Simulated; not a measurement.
# SbRu2Na2O6, PBE +U: a self-consistent calculation at fixed positions

Program: an electronic-structure code (development build), plane waves with its own PAW datasets. The cell is a known structure type with other elements put in, at an estimated volume. It was generated, and needn't be a real material.

## Input

Lengths are in Å, energies in eV and positions fractional. Keys for the starting density, mixing and convergence are left out.

```yaml
crystal:
  lattice:
    - [2.829579, 4.302017, 0.0]
    - [2.829579, -4.302017, 0.0]
    - [2.370977, 0.0, -5.391012]
  atoms:
    - { symbol: Sb, position: [0.0, 0.0, 0.0] }
    - { symbol: Ru, position: [0.66475, 0.33525, 0.0] }
    - { symbol: Ru, position: [0.33525, 0.66475, 0.0] }
    - { symbol: Na, position: [0.18392, 0.81608, 0.5] }
    - { symbol: Na, position: [0.81608, 0.18392, 0.5] }
    - { symbol: O, position: [0.3568, 0.0304, 0.7879] }
    - { symbol: O, position: [0.9696, 0.6432, 0.2121] }
    - { symbol: O, position: [0.6432, 0.9696, 0.2121] }
    - { symbol: O, position: [0.0304, 0.3568, 0.7879] }
    - { symbol: O, position: [0.7574, 0.7574, 0.836] }
    - { symbol: O, position: [0.2426, 0.2426, 0.164] }
kpoints:
  mp_grid: { grid: [4, 4, 4], shift: [0.0, 0.0, 0.0] }
magnetization:
  spin_polarized: false
scf:
  occupations: { method: fermi_dirac }
  lower_state_search: "off"
hamiltonian:
  pseudopotentials: { kind: paw }
  xc: pbe
  hubbard:
    projectors: all-electron-ortho-atomic
    sites: [{ species: Ru, l: d, u_eff: 1.78 }]
basis:
  ecutwfc: 420
```

## Result

- Free energy: -24610.8249 eV per cell, -2237.3477 eV per atom (its zero depends on the PAW datasets)
- Energy extrapolated to zero smearing: -24610.7264 eV per cell
- Valence electrons: 101
- k-points at the start of the run: 24
- Spin: not polarised

Electrons near each atom are the smooth valence density's integral over a sphere (radii in Å: Sb 1.40, Ru 1.40, Na 1.40, O 0.95). The spheres may overlap, only waves up to 11 Å⁻¹ are summed, and the values aren't ionic charges.

| Atom | Electrons |
|---|---|
| Sb 1 | 14.61 |
| Ru 2 | 15.66 |
| Ru 3 | 15.66 |
| Na 4 | 8.47 |
| Na 5 | 8.47 |
| O 6 | 5.80 |
| O 7 | 5.80 |
| O 8 | 5.80 |
| O 9 | 5.80 |
| O 10 | 5.84 |
| O 11 | 5.84 |

Eigenvalues of the Hubbard occupation matrices (for one spin):

- Ru 2 4d: 0.34 0.36 0.76 0.96 0.98
- Ru 3 4d: 0.34 0.36 0.76 0.96 0.98

Long-wave Fourier components of the smooth valence density, as its integral over the cell times exp(-iG·r), in electrons:

| h k l | d, Å | Re | Im |
|---|---|---|---|
| 0 0 1 | 5.391 | 33.9 | 0.00 |
| 0 1 0 | 4.438 | 8.90 | 0.00 |
| 1 0 0 | 4.438 | 8.90 | 0.00 |
| 1 -1 0 | 4.302 | -10.1 | 0.00 |
| 0 1 1 | 4.213 | -5.40 | 0.00 |
| 1 0 1 | 4.213 | -5.40 | 0.00 |
| 1 -1 -1 | 3.363 | 11.6 | 0.00 |
| 1 -1 1 | 3.363 | 11.6 | 0.00 |
| 0 1 -1 | 2.962 | -6.17 | 0.00 |
| 1 0 -1 | 2.962 | -6.17 | 0.00 |
| 1 1 1 | 2.819 | 16.2 | 0.00 |
| 0 1 2 | 2.766 | -2.23 | 0.00 |
| 1 0 2 | 2.766 | -2.23 | 0.00 |
| 0 0 2 | 2.696 | 19.2 | 0.00 |

This state isn't known to be the ground state.
